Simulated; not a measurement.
# Pd3Be3Pr3, PBE +U: a self-consistent calculation at fixed positions

Program: an electronic-structure code (development build), plane waves with its own PAW datasets. The cell is a known structure type with other elements put in, at an estimated volume. It was generated, and needn't be a real material.

## Input

Lengths are in Å, energies in eV and positions fractional. Keys for the starting density, mixing and convergence are left out.

```yaml
crystal:
  lattice:
    - [7.04576806, 0.0, 0.0]
    - [-3.52288403, 6.10181708, 0.0]
    - [0.0, 0.0, 3.7049593]
  atoms:
    - { symbol: Pd, position: [0.3333, 0.6667, 0.0], spin: 1.0 }
    - { symbol: Pd, position: [0.6667, 0.3333, 0.0], spin: 1.0 }
    - { symbol: Be, position: [0.25, 0.0, 0.0] }
    - { symbol: Be, position: [0.75, 0.75, 0.0] }
    - { symbol: Be, position: [0.0, 0.25, 0.0] }
    - { symbol: Pd, position: [0.0, 0.0, 0.5], spin: 1.0 }
    - { symbol: Pr, position: [0.59, 0.0, 0.5], spin: 2.0 }
    - { symbol: Pr, position: [0.41, 0.41, 0.5], spin: 2.0 }
    - { symbol: Pr, position: [0.0, 0.59, 0.5], spin: 2.0 }
kpoints:
  mp_grid: { grid: [3, 3, 5], shift: [0.0, 0.0, 0.5] }
magnetization:
  spin_polarized: true
scf:
  occupations: { method: fermi_dirac, width: 0.0154 }
hamiltonian:
  pseudopotentials: { kind: paw }
  xc: pbe
  hubbard:
    projectors: all-electron-ortho-atomic
    sites: [{ species: Pr, l: f, u: 6.01, j: 0.8 }]
basis:
  ecutwfc: 420
```

## Result

- Free energy: -42001.9126 eV per cell, -4666.8792 eV per atom (its zero depends on the PAW datasets)
- Energy extrapolated to zero smearing: -42001.9099 eV per cell
- Valence electrons: 99
- k-points at the start of the run: 23 (the crystal's symmetry wasn't imposed)
- Spin: collinear
- Total spin moment of the cell: about 6.5 μB

Electrons near each atom are the smooth valence density's integral over a sphere (radii in Å: Pd 1.40, Be 1.31, Pr 1.40). The spheres may overlap, only waves up to 11 Å⁻¹ are summed, and the values aren't ionic charges. The spin moments are the program's own, from other spheres that don't overlap.

| Atom | Electrons | Spin moment, μB |
|---|---|---|
| Pd 1 | 17.59 | -0.01 |
| Pd 2 | 17.59 | -0.01 |
| Be 3 | 1.69 | 0.01 |
| Be 4 | 1.69 | 0.01 |
| Be 5 | 1.69 | 0.01 |
| Pd 6 | 17.41 | 0.00 |
| Pr 7 | 10.60 | 1.99 |
| Pr 8 | 10.60 | 1.99 |
| Pr 9 | 10.60 | 1.99 |

Long-wave Fourier components of the smooth valence density, as its integral over the cell times exp(-iG·r), in electrons:

| h k l | d, Å | Re | Im |
|---|---|---|---|
| 0 1 0 | 6.102 | -5.57 | 0.00 |
| 1 0 0 | 6.102 | -5.57 | 0.00 |
| 1 -1 0 | 6.102 | -5.59 | 0.00 |
| 0 0 1 | 3.705 | -5.67 | 0.00 |
| 1 1 0 | 3.523 | 29.6 | 11.9 |
| 1 -2 0 | 3.523 | 29.6 | 11.9 |
| 2 -1 0 | 3.523 | 29.6 | -11.9 |
| 0 1 1 | 3.167 | -19.5 | 0.01 |
| 0 1 -1 | 3.167 | -19.5 | -0.01 |
| 1 0 1 | 3.167 | -19.5 | 0.00 |
| 1 0 -1 | 3.167 | -19.6 | 0.00 |
| 1 -1 1 | 3.167 | -19.6 | 0.00 |
| 1 -1 -1 | 3.167 | -19.6 | 0.00 |
| 0 2 0 | 3.051 | 10.0 | 0.00 |

This state isn't known to be the ground state. An open f shell has many self-consistent states, and a run often ends in a higher one.
